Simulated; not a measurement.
# Al3PbI2La4, r2SCAN: a self-consistent calculation at fixed positions

Program: an electronic-structure code (development build), plane waves with its own PAW datasets. The cell is a crystal's, with a point defect. It was generated, and needn't be a real material.

## Input

Lengths are in Å, energies in eV and positions fractional. Keys for the starting density, mixing and convergence are left out.

```yaml
crystal:
  lattice:
    - [4.34983, -0.003444, 0.003911]
    - [-2.177898, 3.777923, -0.011233]
    - [0.015751, -0.043139, 17.740444]
  atoms:
    - { symbol: Al, position: [0.683233, 0.352388, 0.013098] }
    - { symbol: Al, position: [0.330357, 0.629073, 0.5081] }
    - { symbol: Pb, position: [0.656545, 0.35701, 0.488274] }
    - { symbol: Al, position: [0.335103, 0.65725, 0.987399] }
    - { symbol: I, position: [0.279489, 0.657252, 0.251173] }
    - { symbol: I, position: [0.640882, 0.29202, 0.760106] }
    - { symbol: La, position: [0.003764, 0.94568, 0.122184] }
    - { symbol: La, position: [0.982399, 0.997422, 0.603528] }
    - { symbol: La, position: [0.045957, 0.061016, 0.387066] }
    - { symbol: La, position: [0.0518, 0.032485, 0.881164] }
kpoints:
  mp_grid: { grid: [5, 5, 1], shift: [0.0, 0.5, 0.0] }
magnetization:
  spin_polarized: true
scf:
  occupations: { method: methfessel_paxton, width: 0.0105 }
hamiltonian:
  pseudopotentials: { kind: paw }
  xc: r2scan
total_charge: -1
basis:
  ecutwfc: 500
```

## Result

- Free energy: -53652.4746 eV per cell, -5365.2475 eV per atom (its zero depends on the PAW datasets)
- Energy extrapolated to zero smearing: -53652.4746 eV per cell
- Valence electrons: 102
- k-points at the start of the run: 13
- Spin: collinear, with every site's spin moment under 0.01 μB

Electrons near each atom are the smooth valence density's integral over a sphere (radii in Å: Al 1.40, Pb 1.40, I 1.40, La 1.40). The spheres may overlap, only waves up to 11 Å⁻¹ are summed, and the values aren't ionic charges.

| Atom | Electrons |
|---|---|
| Al 1 | 2.28 |
| Al 2 | 2.68 |
| Pb 3 | 12.65 |
| Al 4 | 2.28 |
| I 5 | 15.20 |
| I 6 | 15.19 |
| La 7 | 8.26 |
| La 8 | 8.35 |
| La 9 | 8.38 |
| La 10 | 8.27 |

Long-wave Fourier components of the smooth valence density, as its integral over the cell times exp(-iG·r), in electrons:

| h k l | d, Å | Re | Im |
|---|---|---|---|
| 0 0 1 | 17.740 | -10.9 | -1.56 |
| 0 0 2 | 8.870 | -5.83 | 4.09 |
| 0 0 3 | 5.913 | -15.1 | -1.04 |
| 0 0 4 | 4.435 | 14.6 | -1.93 |
| 0 1 0 | 3.776 | 3.71 | -9.22 |
| 1 -1 0 | 3.772 | 1.83 | -10.7 |
| 1 0 0 | 3.767 | 5.01 | 1.33 |
| 0 1 -1 | 3.697 | -16.7 | 3.68 |
| 1 -1 1 | 3.692 | 16.9 | 5.99 |
| 0 1 1 | 3.690 | 25.5 | 11.4 |
| 1 -1 -1 | 3.686 | -15.2 | 2.51 |
| 1 0 -1 | 3.685 | 23.7 | -1.11 |
| 1 0 1 | 3.684 | -16.7 | -11.9 |
| 0 0 5 | 3.548 | -2.52 | -1.56 |

This state isn't known to be the ground state.
